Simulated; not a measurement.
# Cu2CaS2, r2SCAN: a self-consistent calculation at fixed positions

Program: an electronic-structure code (development build), plane waves with its own PAW datasets. The cell is strained, with displaced atoms. It was generated, and needn't be a real material.

## Input

Lengths are in Å, energies in eV and positions fractional. Keys for the starting density, mixing and convergence are left out.

```yaml
crystal:
  lattice:
    - [1.986388, 3.443505, 0.035353]
    - [-1.90266, 3.395165, 0.013248]
    - [0.036596, 0.046456, 6.637095]
  atoms:
    - { symbol: Cu, position: [0.343664, 0.34615, 0.349855] }
    - { symbol: Cu, position: [0.689177, 0.670457, 0.646461] }
    - { symbol: Ca, position: [0.065933, 0.996647, 0.992041] }
    - { symbol: S, position: [0.382372, 0.296156, 0.693902] }
    - { symbol: S, position: [0.710152, 0.61485, 0.258573] }
kpoints:
  mp_grid: { grid: [5, 5, 3], shift: [0.5, 0.0, 0.0] }
magnetization:
  spin_polarized: false
scf:
  occupations: { method: fermi_dirac }
  lower_state_search: "off"
hamiltonian:
  pseudopotentials: { kind: paw }
  xc: r2scan
basis:
  ecutwfc: 500
```

## Result

- Free energy: -16900.8544 eV per cell, -3380.1709 eV per atom (its zero depends on the PAW datasets)
- Energy extrapolated to zero smearing: -16900.8544 eV per cell
- Valence electrons: 60
- k-points at the start of the run: 38
- Spin: not polarised

Electrons near each atom are the smooth valence density's integral over a sphere (radii in Å: Cu 1.40, Ca 1.40, S 1.32). The spheres may overlap, only waves up to 11 Å⁻¹ are summed, and the values aren't ionic charges.

| Atom | Electrons |
|---|---|
| Cu 1 | 18.78 |
| Cu 2 | 18.81 |
| Ca 3 | 8.45 |
| S 4 | 5.63 |
| S 5 | 5.54 |

Long-wave Fourier components of the smooth valence density, as its integral over the cell times exp(-iG·r), in electrons:

| h k l | d, Å | Re | Im |
|---|---|---|---|
| 0 0 1 | 6.636 | -14.8 | -0.14 |
| 1 1 0 | 3.418 | -12.6 | 0.04 |
| 1 0 0 | 3.416 | -11.8 | -0.05 |
| 0 1 0 | 3.345 | -13.1 | 0.05 |
| 0 0 2 | 3.318 | -8.31 | -1.29 |
| 1 0 1 | 3.058 | -2.27 | -1.58 |
| 1 1 1 | 3.056 | 30.0 | -6.78 |
| 1 1 -1 | 3.022 | -1.05 | -1.37 |
| 1 0 -1 | 3.017 | 30.1 | -4.09 |
| 0 1 -1 | 2.990 | 30.8 | -2.53 |
| 0 1 1 | 2.984 | -0.88 | 2.90 |
| 1 0 2 | 2.400 | 30.2 | -3.42 |
| 1 1 2 | 2.398 | -10.8 | 1.71 |
| 1 1 -2 | 2.365 | 28.8 | -6.61 |

This state isn't known to be the ground state.
